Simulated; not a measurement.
# PLa, HSE06: a self-consistent calculation at fixed positions

Program: an electronic-structure code (development build), plane waves with its own PAW datasets. The cell is a known structure type with other elements put in, at an estimated volume. It was generated, and needn't be a real material.

## Input

Lengths are in Å, energies in eV and positions fractional. Keys for the starting density, mixing and convergence are left out.

```yaml
crystal:
  lattice:
    - [0.0, 3.012305, 3.012305]
    - [3.012305, 0.0, 3.012305]
    - [3.012305, 3.012305, 0.0]
  atoms:
    - { symbol: P, position: [0.5, 0.5, 0.5] }
    - { symbol: La, position: [0.0, 0.0, 0.0] }
kpoints:
  mp_grid: { grid: [3, 3, 3], shift: [0, 0, 0] }
magnetization:
  spin_polarized: false
scf:
  occupations: { method: fermi_dirac, width: 0.0153 }
hamiltonian:
  pseudopotentials: { kind: paw }
  xc: hse06
basis:
  ecutwfc: 420
```

## Result

The hybrid ran on the mesh above. Its free energy and density were then corrected to a 5×5×5 mesh, by adding the change that a PBE run showed between the two meshes.

- Free energy: -7014.1868 eV per cell, -3507.0934 eV per atom (its zero depends on the PAW datasets)
- Valence electrons: 16
- k-points at the start of the run: 4
- Spin: not polarised

Electrons near each atom are the smooth valence density's integral over a sphere (radii in Å: P 1.39, La 1.40). The spheres may overlap, only waves up to 11 Å⁻¹ are summed, and the values aren't ionic charges.

| Atom | Electrons |
|---|---|
| P 1 | 4.57 |
| La 2 | 8.12 |

Long-wave Fourier components of the smooth valence density, as its integral over the cell times exp(-iG·r), in electrons:

| h k l | d, Å | Re | Im |
|---|---|---|---|
| 0 0 1 | 3.478 | 2.48 | 0.00 |
| 0 1 0 | 3.478 | 2.48 | 0.00 |
| 1 0 0 | 3.478 | 2.48 | 0.00 |
| 1 1 1 | 3.478 | 2.48 | 0.00 |
| 0 1 1 | 3.012 | 5.86 | 0.00 |
| 1 0 1 | 3.012 | 5.86 | 0.00 |
| 1 1 0 | 3.012 | 5.86 | 0.00 |
| 0 1 -1 | 2.130 | 2.22 | 0.00 |
| 1 0 -1 | 2.130 | 2.22 | 0.00 |
| 1 1 2 | 2.130 | 2.22 | 0.00 |
| 1 -1 0 | 2.130 | 2.22 | 0.00 |
| 1 2 1 | 2.130 | 2.22 | 0.00 |
| 2 1 1 | 2.130 | 2.22 | 0.00 |
| 0 1 2 | 1.817 | 0.94 | 0.00 |

This state isn't known to be the ground state.
